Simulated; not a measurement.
# Ho3Sn3Rh3, PBE: a self-consistent calculation at fixed positions

Program: an electronic-structure code (development build), plane waves with its own PAW datasets. The cell is a known structure type with other elements put in, at an estimated volume. It was generated, and needn't be a real material.

## Input

Lengths are in Å, energies in eV and positions fractional. Keys for the starting density, mixing and convergence are left out.

```yaml
crystal:
  lattice:
    - [3.76297441, 6.51765908, 0.0]
    - [-3.76297441, 6.51765908, 0.0]
    - [0.0, 0.0, 3.66250141]
  atoms:
    - { symbol: Ho, position: [0.40152, 0.59848, 0.0], spin: 4.0 }
    - { symbol: Ho, position: [0.59848, 0.0, 0.0], spin: 4.0 }
    - { symbol: Ho, position: [0.0, 0.40152, 0.0], spin: 4.0 }
    - { symbol: Sn, position: [0.73417, 0.26583, 0.5] }
    - { symbol: Sn, position: [0.26583, 0.0, 0.5] }
    - { symbol: Sn, position: [0.0, 0.73417, 0.5] }
    - { symbol: Rh, position: [0.3333, 0.3334, 0.5], spin: 1.0 }
    - { symbol: Rh, position: [0.6667, 0.6666, 0.5], spin: 1.0 }
    - { symbol: Rh, position: [0.0, 0.0, 0.0], spin: 1.0 }
kpoints:
  mp_grid: { grid: [3, 3, 5], shift: [0.0, 0.0, 0.0] }
magnetization:
  spin_polarized: true
scf:
  occupations: { method: fermi_dirac }
hamiltonian:
  pseudopotentials: { kind: paw }
  xc: pbe
basis:
  ecutwfc: 420
```

## Result

- Free energy: -71246.3246 eV per cell, -7916.2583 eV per atom (its zero depends on the PAW datasets)
- Energy extrapolated to zero smearing: -71246.1510 eV per cell
- Valence electrons: 156
- k-points at the start of the run: 23 (the crystal's symmetry wasn't imposed)
- Spin: collinear
- Total spin moment of the cell: about 11.3 μB

Electrons near each atom are the smooth valence density's integral over a sphere (radii in Å: Ho 1.40, Sn 1.40, Rh 1.40). The spheres may overlap, only waves up to 11 Å⁻¹ are summed, and the values aren't ionic charges. The spin moments are the program's own, from other spheres that don't overlap.

| Atom | Electrons | Spin moment, μB |
|---|---|---|
| Ho 1 | 18.98 | 3.71 |
| Ho 2 | 18.98 | 3.71 |
| Ho 3 | 18.98 | 3.71 |
| Sn 4 | 12.47 | 0.00 |
| Sn 5 | 12.47 | 0.00 |
| Sn 6 | 12.47 | 0.00 |
| Rh 7 | 16.35 | 0.02 |
| Rh 8 | 16.35 | 0.03 |
| Rh 9 | 16.47 | 0.03 |

Long-wave Fourier components of the smooth valence density, as its integral over the cell times exp(-iG·r), in electrons:

| h k l | d, Å | Re | Im |
|---|---|---|---|
| 0 1 0 | 6.518 | -2.01 | 0.00 |
| 1 0 0 | 6.518 | -1.99 | 0.00 |
| 1 1 0 | 6.518 | -1.99 | 0.00 |
| 1 -1 0 | 3.763 | 6.31 | 11.4 |
| 1 2 0 | 3.763 | 6.30 | 11.4 |
| 2 1 0 | 3.763 | 6.31 | -11.4 |
| 0 0 1 | 3.663 | 4.71 | 0.00 |
| 0 2 0 | 3.259 | 15.2 | 0.00 |
| 2 0 0 | 3.259 | 15.1 | 0.00 |
| 2 2 0 | 3.259 | 15.1 | 0.00 |
| 0 1 1 | 3.193 | 6.96 | 0.00 |
| 0 1 -1 | 3.193 | 6.96 | 0.00 |
| 1 0 1 | 3.193 | 6.95 | 0.00 |
| 1 0 -1 | 3.193 | 6.95 | 0.00 |

This state isn't known to be the ground state. An open f shell has many self-consistent states, and a run often ends in a higher one.
